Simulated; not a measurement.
# C4N8Cd4, PBE: a self-consistent calculation at fixed positions

Program: an electronic-structure code (development build), plane waves with its own PAW datasets. The cell is a known structure type with other elements put in, at an estimated volume. It was generated, and needn't be a real material.

## Input

Lengths are in Å, energies in eV and positions fractional. Keys for the starting density, mixing and convergence are left out.

```yaml
crystal:
  lattice:
    - [6.761338, 0.0, 0.0]
    - [0.0, 6.887248, 0.0]
    - [-2.159097, 0.0, 5.034627]
  atoms:
    - { symbol: C, position: [0.2313, 0.1197, 0.4342] }
    - { symbol: C, position: [0.2687, 0.6197, 0.5658] }
    - { symbol: C, position: [0.7687, 0.8803, 0.5658] }
    - { symbol: C, position: [0.7313, 0.3803, 0.4342] }
    - { symbol: "N", position: [0.218, 0.1267, 0.1846] }
    - { symbol: "N", position: [0.282, 0.6267, 0.8154] }
    - { symbol: "N", position: [0.782, 0.8733, 0.8154] }
    - { symbol: "N", position: [0.718, 0.3733, 0.1846] }
    - { symbol: "N", position: [0.2996, 0.122, 0.6536] }
    - { symbol: "N", position: [0.2004, 0.622, 0.3464] }
    - { symbol: "N", position: [0.7004, 0.878, 0.3464] }
    - { symbol: "N", position: [0.7996, 0.378, 0.6536] }
    - { symbol: Cd, position: [0.7578, 0.1338, 0.9949] }
    - { symbol: Cd, position: [0.7422, 0.6338, 0.0051] }
    - { symbol: Cd, position: [0.2422, 0.8662, 0.0051] }
    - { symbol: Cd, position: [0.2578, 0.3662, 0.9949] }
kpoints:
  mp_grid: { grid: [3, 3, 4], shift: [0.0, 0.5, 0.5] }
magnetization:
  spin_polarized: false
scf:
  occupations: { method: fermi_dirac }
  lower_state_search: "off"
hamiltonian:
  pseudopotentials: { kind: paw }
  xc: pbe
basis:
  ecutwfc: 420
```

## Result

- Free energy: -37086.8705 eV per cell, -2317.9294 eV per atom (its zero depends on the PAW datasets)
- Energy extrapolated to zero smearing: -37086.8705 eV per cell
- Valence electrons: 136
- k-points at the start of the run: 12
- Spin: not polarised

Electrons near each atom are the smooth valence density's integral over a sphere (radii in Å: C 1.06, N 1.02, Cd 1.40). The spheres may overlap, only waves up to 11 Å⁻¹ are summed, and the values aren't ionic charges.

| Atom | Electrons |
|---|---|
| C 1 | 5.39 |
| C 2 | 5.39 |
| C 3 | 5.39 |
| C 4 | 5.39 |
| N 5 | 5.25 |
| N 6 | 5.25 |
| N 7 | 5.25 |
| N 8 | 5.25 |
| N 9 | 5.51 |
| N 10 | 5.51 |
| N 11 | 5.51 |
| N 12 | 5.51 |
| Cd 13 | 18.85 |
| Cd 14 | 18.85 |
| Cd 15 | 18.85 |
| Cd 16 | 18.85 |

Long-wave Fourier components of the smooth valence density, as the integral over the cell of the density times exp(-iG·r), in electrons:

| h k l | d, Å | Re | Im |
|---|---|---|---|
| 0 0 1 | 5.035 | 53.5 | 0.00 |
| 1 1 0 | 4.614 | 1.75 | 0.00 |
| 1 -1 0 | 4.614 | 1.75 | 0.00 |
| 0 1 1 | 4.064 | -2.96 | 0.00 |
| 0 1 -1 | 4.064 | 2.96 | 0.00 |
| 1 1 -1 | 4.041 | 9.86 | 0.00 |
| 1 -1 -1 | 4.041 | 9.86 | 0.00 |
| 0 2 0 | 3.444 | -5.51 | 0.00 |
| 2 0 -1 | 3.285 | -33.3 | 0.00 |
| 2 0 0 | 3.107 | -87.9 | 0.00 |
| 1 2 0 | 3.012 | 18.0 | 0.00 |
| 1 -2 0 | 3.012 | -18.0 | 0.00 |
| 1 1 1 | 2.993 | -0.71 | 0.00 |
| 1 -1 1 | 2.993 | -0.71 | 0.00 |

This state isn't known to be the ground state.
